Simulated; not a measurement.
# NaRh, PBE: a self-consistent calculation at fixed positions

Program: an electronic-structure code (development build), plane waves with its own PAW datasets. The cell is a known structure type with other elements put in, then strained and with its atoms displaced. It was generated, and needn't be a real material.

## Input

Lengths are in Å, energies in eV and positions fractional. Keys for the starting density, mixing and convergence are left out.

```yaml
crystal:
  lattice:
    - [3.180439, -0.005654, -0.010885]
    - [-0.005654, 3.210447, 0.0052]
    - [-0.010885, 0.0052, 3.202025]
  atoms:
    - { symbol: Na, position: [0.483857, 0.503574, 0.534739] }
    - { symbol: Rh, position: [0.006595, 0.03916, 0.026932] }
kpoints:
  mp_grid: { grid: [6, 6, 6], shift: [0.5, 0.5, 0.5] }
magnetization:
  spin_polarized: false
scf:
  occupations: { method: fermi_dirac }
  lower_state_search: "off"
hamiltonian:
  pseudopotentials: { kind: paw }
  xc: pbe
basis:
  ecutwfc: 420
```

## Result

- Free energy: -7887.7673 eV per cell, -3943.8836 eV per atom (its zero depends on the PAW datasets)
- Energy extrapolated to zero smearing: -7887.7273 eV per cell
- Valence electrons: 26
- k-points at the start of the run: 108
- Spin: not polarised

Electrons near each atom are the smooth valence density's integral over a sphere (radii in Å: Na 1.40, Rh 1.40). The spheres may overlap, only waves up to 11 Å⁻¹ are summed, and the values aren't ionic charges.

| Atom | Electrons |
|---|---|
| Na 1 | 8.71 |
| Rh 2 | 16.01 |

Long-wave Fourier components of the smooth valence density, as its integral over the cell times exp(-iG·r), in electrons:

| h k l | d, Å | Re | Im |
|---|---|---|---|
| 0 1 0 | 3.210 | 4.12 | -2.60 |
| 0 0 1 | 3.202 | 4.45 | -0.42 |
| 1 0 0 | 3.180 | 4.43 | -1.16 |
| 0 1 1 | 2.271 | 13.0 | -4.62 |
| 1 0 -1 | 2.264 | 13.4 | 2.83 |
| 0 1 -1 | 2.264 | 13.6 | 0.50 |
| 1 -1 0 | 2.263 | 13.6 | 2.34 |
| 1 1 0 | 2.255 | 13.4 | -1.81 |
| 1 0 1 | 2.249 | 13.5 | -2.33 |
| 1 -1 -1 | 1.855 | 0.83 | 0.50 |
| 1 1 -1 | 1.846 | 1.10 | -2.16 |
| 1 -1 1 | 1.842 | 0.93 | 0.68 |
| 1 1 1 | 1.842 | 0.36 | -1.90 |
| 0 2 0 | 1.605 | 8.23 | -2.29 |

This state isn't known to be the ground state.
